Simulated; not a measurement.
# DyS2Rb, PBE: a self-consistent calculation at fixed positions

Program: an electronic-structure code (development build), plane waves with its own PAW datasets. The cell is strained, with displaced atoms. It was generated, and needn't be a real material.

## Input

Lengths are in Å, energies in eV and positions fractional. Keys for the starting density, mixing and convergence are left out.

```yaml
crystal:
  lattice:
    - [2.013963, 3.487465, -0.00227]
    - [-2.014361, 3.487695, -3.2e-05]
    - [-0.004071, -2.32755, 7.578525]
  atoms:
    - { symbol: Dy, position: [0.498706, 0.509624, 0.46843] }
    - { symbol: S, position: [0.23044, 0.232652, 0.69849] }
    - { symbol: S, position: [0.74331, 0.714373, 0.283665] }
    - { symbol: Rb, position: [0.00874, 0.929937, 0.954659] }
kpoints:
  mp_grid: { grid: [5, 5, 3], shift: [0.5, 0.5, 0.5] }
magnetization:
  spin_polarized: false
scf:
  occupations: { method: fermi_dirac }
  lower_state_search: "off"
hamiltonian:
  pseudopotentials: { kind: paw }
  xc: pbe
basis:
  ecutwfc: 420
```

## Result

- Free energy: -15679.4814 eV per cell, -3919.8703 eV per atom (its zero depends on the PAW datasets)
- Energy extrapolated to zero smearing: -15679.0938 eV per cell
- Valence electrons: 41
- k-points at the start of the run: 38
- Spin: not polarised

Electrons near each atom are the smooth valence density's integral over a sphere (radii in Å: Dy 1.40, S 1.32, Rb 1.40). The spheres may overlap, only waves up to 11 Å⁻¹ are summed, and the values aren't ionic charges.

| Atom | Electrons |
|---|---|
| Dy 1 | 17.86 |
| S 2 | 5.33 |
| S 3 | 5.41 |
| Rb 4 | 7.52 |

Long-wave Fourier components of the smooth valence density, as the integral over the cell of the density times exp(-iG·r), in electrons:

| h k l | d, Å | Re | Im |
|---|---|---|---|
| 0 0 1 | 7.578 | -13.3 | -1.54 |
| 0 0 2 | 3.789 | 11.5 | 7.77 |
| 0 1 0 | 3.449 | -9.69 | 2.87 |
| 1 1 -1 | 3.448 | -6.57 | 4.30 |
| 1 0 0 | 3.447 | -8.60 | -0.36 |
| 1 0 -1 | 3.336 | 11.6 | -4.32 |
| 0 1 -1 | 3.334 | 11.8 | -3.42 |
| 1 1 0 | 3.333 | 11.8 | -0.53 |
| 0 1 1 | 2.974 | 20.6 | 5.59 |
| 1 1 -2 | 2.973 | 19.8 | -5.53 |
| 1 0 1 | 2.971 | 21.3 | 4.19 |
| 1 0 -2 | 2.769 | -5.78 | 2.30 |
| 0 1 -2 | 2.767 | -4.40 | 4.97 |
| 1 1 1 | 2.766 | -7.76 | 0.95 |

This state isn't known to be the ground state. Spin polarisation was switched off, and a magnetic state may lie much lower.
